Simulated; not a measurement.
# O5Se2Ag6N2, revPBE: a self-consistent calculation at fixed positions

Program: an electronic-structure code (development build), plane waves with its own PAW datasets. The cell is a crystal's, with a point defect. It was generated, and needn't be a real material.

## Input

Lengths are in Å, energies in eV and positions fractional. Keys for the starting density, mixing and convergence are left out.

```yaml
crystal:
  lattice:
    - [4.382336, 2.502976, 3.980616]
    - [-4.24321, 2.486552, 3.835913]
    - [0.055339, -5.016141, 3.925415]
  atoms:
    - { symbol: O, position: [0.190926, 0.147915, 0.862917] }
    - { symbol: O, position: [0.862586, 0.204348, 0.131461] }
    - { symbol: O, position: [0.145063, 0.825158, 0.201421] }
    - { symbol: O, position: [0.353151, 0.635638, 0.68397] }
    - { symbol: O, position: [0.643676, 0.693255, 0.324109] }
    - { symbol: Se, position: [0.005406, 0.004782, 0.009887] }
    - { symbol: Se, position: [0.507044, 0.498285, 0.51476] }
    - { symbol: Ag, position: [0.999085, 0.806421, 0.518667] }
    - { symbol: Ag, position: [0.514906, 0.979256, 0.853671] }
    - { symbol: Ag, position: [0.8315, 0.525448, 0.99317] }
    - { symbol: Ag, position: [0.021567, 0.332602, 0.488303] }
    - { symbol: Ag, position: [0.322623, 0.505087, 0.024806] }
    - { symbol: Ag, position: [0.503398, 0.013394, 0.341648] }
    - { symbol: "N", position: [0.874993, 0.839838, 0.870679] }
    - { symbol: "N", position: [0.344603, 0.33043, 0.368969] }
kpoints:
  mp_grid: { grid: [3, 3, 3], shift: [0.5, 0.0, 0.0] }
magnetization:
  spin_polarized: false
scf:
  occupations: { method: gaussian, width: 0.1248 }
  lower_state_search: "off"
hamiltonian:
  pseudopotentials: { kind: paw }
  xc: revpbe
basis:
  ecutwfc: 420
```

## Result

- Free energy: -60124.0640 eV per cell, -4008.2709 eV per atom (its zero depends on the PAW datasets)
- Energy extrapolated to zero smearing: -60124.0640 eV per cell
- Valence electrons: 186
- k-points at the start of the run: 14
- Spin: not polarised

Electrons near each atom are the smooth valence density's integral over a sphere (radii in Å: O 0.95, Se 1.40, Ag 1.40, N 1.02). The spheres may overlap, only waves up to 11 Å⁻¹ are summed, and the values aren't ionic charges.

| Atom | Electrons |
|---|---|
| O 1 | 5.67 |
| O 2 | 5.74 |
| O 3 | 5.59 |
| O 4 | 5.77 |
| O 5 | 5.58 |
| Se 6 | 17.08 |
| Se 7 | 16.23 |
| Ag 8 | 17.92 |
| Ag 9 | 17.85 |
| Ag 10 | 18.04 |
| Ag 11 | 17.89 |
| Ag 12 | 17.86 |
| Ag 13 | 18.01 |
| N 14 | 4.97 |
| N 15 | 4.78 |

Long-wave Fourier components of the smooth valence density, as its integral over the cell times exp(-iG·r), in electrons:

| h k l | d, Å | Re | Im |
|---|---|---|---|
| 1 0 0 | 6.392 | 3.62 | -6.66 |
| 0 0 1 | 6.340 | 5.37 | -6.70 |
| 0 1 0 | 6.212 | -0.50 | 9.17 |
| 1 0 1 | 4.685 | 7.40 | 4.77 |
| 1 1 0 | 4.614 | -5.18 | 1.94 |
| 0 1 1 | 4.561 | 1.11 | 0.97 |
| 1 0 -1 | 4.337 | 4.02 | 3.29 |
| 0 1 -1 | 4.323 | 13.0 | -0.81 |
| 1 -1 0 | 4.311 | 7.96 | 4.75 |
| 1 1 1 | 3.912 | 3.22 | -5.85 |
| 1 -1 1 | 3.590 | -1.58 | 3.80 |
| 1 1 -1 | 3.572 | 3.13 | -2.28 |
| 1 -1 -1 | 3.541 | 0.41 | -3.14 |
| 2 0 0 | 3.196 | 50.2 | 17.2 |

This state isn't known to be the ground state.
